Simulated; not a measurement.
# TlBiSe2SnMn3N, BLYP: a self-consistent calculation at fixed positions

Program: an electronic-structure code (development build), plane waves with its own PAW datasets. The cell is a stack of two films. It was generated, and needn't be a real material.

## Input

Lengths are in Å, energies in eV and positions fractional. Keys for the starting density, mixing and convergence are left out.

```yaml
crystal:
  lattice:
    - [5.167082, -0.046136, 0.093312]
    - [2.623494, -4.329498, 0.097288]
    - [0.169739, -0.106349, 9.111226]
  atoms:
    - { symbol: Tl, position: [0.404198, 0.520571, 0.087941], spin: 0.0 }
    - { symbol: Bi, position: [0.731648, 0.863327, 0.396783], spin: 0.0 }
    - { symbol: Se, position: [0.037239, 0.228217, 0.259387], spin: 0.0 }
    - { symbol: Se, position: [0.408847, 0.524754, 0.509384], spin: 0.0 }
    - { symbol: Sn, position: [0.185827, 0.337918, 0.902409], spin: 0.0 }
    - { symbol: Mn, position: [0.188721, 0.861359, 0.894428], spin: 4.5 }
    - { symbol: Mn, position: [0.68447, 0.370735, 0.884652], spin: -4.5 }
    - { symbol: Mn, position: [0.685995, 0.870835, 0.885421], spin: 4.5 }
    - { symbol: "N", position: [0.845765, 0.03381, 0.723461], spin: 0.0 }
kpoints:
  mp_grid: { grid: [4, 4, 2], shift: [0.5, 0.0, 0.0] }
magnetization:
  spin_polarized: true
scf:
  occupations: { method: cold, width: 0.0174 }
hamiltonian:
  pseudopotentials: { kind: paw }
  xc: blyp
basis:
  ecutwfc: 420
```

## Result

- Free energy: -52994.1492 eV per cell, -5888.2388 eV per atom (its zero depends on the PAW datasets)
- Energy extrapolated to zero smearing: -52994.1492 eV per cell
- Valence electrons: 124
- k-points at the start of the run: 16
- Spin: collinear
- Total spin moment of the cell: about 2.2 μB

Electrons near each atom are the smooth valence density's integral over a sphere (radii in Å: Tl 1.40, Bi 1.40, Se 1.40, Sn 1.40, Mn 1.40, N 1.02). The spheres may overlap, only waves up to 11 Å⁻¹ are summed, and the values aren't ionic charges. The spin moments are the program's own, from other spheres that don't overlap.

| Atom | Electrons | Spin moment, μB |
|---|---|---|
| Tl 1 | 11.75 | -0.01 |
| Bi 2 | 12.57 | 0.00 |
| Se 3 | 14.83 | 0.02 |
| Se 4 | 14.76 | 0.01 |
| Sn 5 | 12.81 | -0.03 |
| Mn 6 | 15.02 | 2.04 |
| Mn 7 | 15.14 | -2.08 |
| Mn 8 | 14.80 | 2.12 |
| N 9 | 4.56 | -0.13 |

Long-wave Fourier components of the smooth valence density, as its integral over the cell times exp(-iG·r), in electrons:

| h k l | d, Å | Re | Im |
|---|---|---|---|
| 0 0 1 | 9.105 | 25.6 | 11.1 |
| 0 0 2 | 4.552 | 13.2 | 47.8 |
| 1 1 0 | 4.463 | 15.0 | 3.17 |
| 1 0 0 | 4.394 | -5.85 | 0.13 |
| 0 1 0 | 4.305 | -6.85 | -2.06 |
| 1 1 1 | 4.078 | -6.54 | -0.48 |
| 1 0 1 | 3.988 | -1.01 | -12.9 |
| 1 1 -1 | 3.941 | 10.9 | -14.6 |
| 1 0 -1 | 3.928 | 8.68 | 2.10 |
| 0 1 1 | 3.927 | -6.43 | -1.94 |
| 0 1 -1 | 3.858 | 8.43 | -9.39 |
| 1 1 2 | 3.258 | 12.8 | 3.15 |
| 1 0 2 | 3.193 | -37.8 | -3.78 |
| 0 1 2 | 3.164 | -22.5 | 29.7 |

This state isn't known to be the ground state.
